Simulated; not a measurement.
# CoBr2, r2SCAN: a self-consistent calculation at fixed positions

Program: an electronic-structure code (development build), plane waves with its own PAW datasets. The cell is strained, with displaced atoms. It was generated, and needn't be a real material.

## Input

Lengths are in Å, energies in eV and positions fractional. Keys for the starting density, mixing and convergence are left out.

```yaml
crystal:
  lattice:
    - [1.897441, 3.279589, 0.010436]
    - [-1.89079, 3.275749, 0.011321]
    - [-0.001465, 0.020786, 6.258087]
  atoms:
    - { symbol: Co, position: [0.058653, 0.947792, 0.034807] }
    - { symbol: Br, position: [0.338325, 0.298857, 0.218681] }
    - { symbol: Br, position: [0.678529, 0.708833, 0.732262] }
kpoints:
  mp_grid: { grid: [6, 6, 3], shift: [0.0, 0.5, 0.5] }
magnetization:
  spin_polarized: false
scf:
  occupations: { method: cold, width: 0.1245 }
  lower_state_search: "off"
hamiltonian:
  pseudopotentials: { kind: paw }
  xc: r2scan
basis:
  ecutwfc: 500
```

## Result

- Free energy: -10717.1621 eV per cell, -3572.3874 eV per atom (its zero depends on the PAW datasets)
- Energy extrapolated to zero smearing: -10717.1552 eV per cell
- Valence electrons: 31
- k-points at the start of the run: 54
- Spin: not polarised

Electrons near each atom are the smooth valence density's integral over a sphere (radii in Å: Co 1.39, Br 1.40). The spheres may overlap, only waves up to 11 Å⁻¹ are summed, and the values aren't ionic charges.

| Atom | Electrons |
|---|---|
| Co 1 | 16.19 |
| Br 2 | 6.13 |
| Br 3 | 5.98 |

Long-wave Fourier components of the smooth valence density, as the integral over the cell of the density times exp(-iG·r), in electrons:

| h k l | d, Å | Re | Im |
|---|---|---|---|
| 0 0 1 | 6.258 | 15.7 | -3.19 |
| 1 0 0 | 3.283 | 9.00 | -4.55 |
| 1 1 0 | 3.278 | 8.38 | -0.17 |
| 0 1 0 | 3.277 | 10.5 | 4.24 |
| 0 0 2 | 3.129 | 5.77 | -7.32 |
| 1 1 1 | 2.911 | 15.5 | -2.94 |
| 1 0 1 | 2.911 | 5.45 | -7.38 |
| 0 1 1 | 2.908 | 7.13 | 0.68 |
| 1 0 -1 | 2.904 | 16.6 | -2.73 |
| 0 1 -1 | 2.899 | 15.4 | 5.58 |
| 1 1 -1 | 2.896 | 8.29 | 3.11 |
| 1 1 2 | 2.271 | 11.4 | -4.46 |
| 1 0 2 | 2.268 | 8.29 | -7.44 |
| 0 1 2 | 2.267 | 11.0 | -1.06 |

This state isn't known to be the ground state. Spin polarisation was switched off, and a magnetic state may lie much lower.
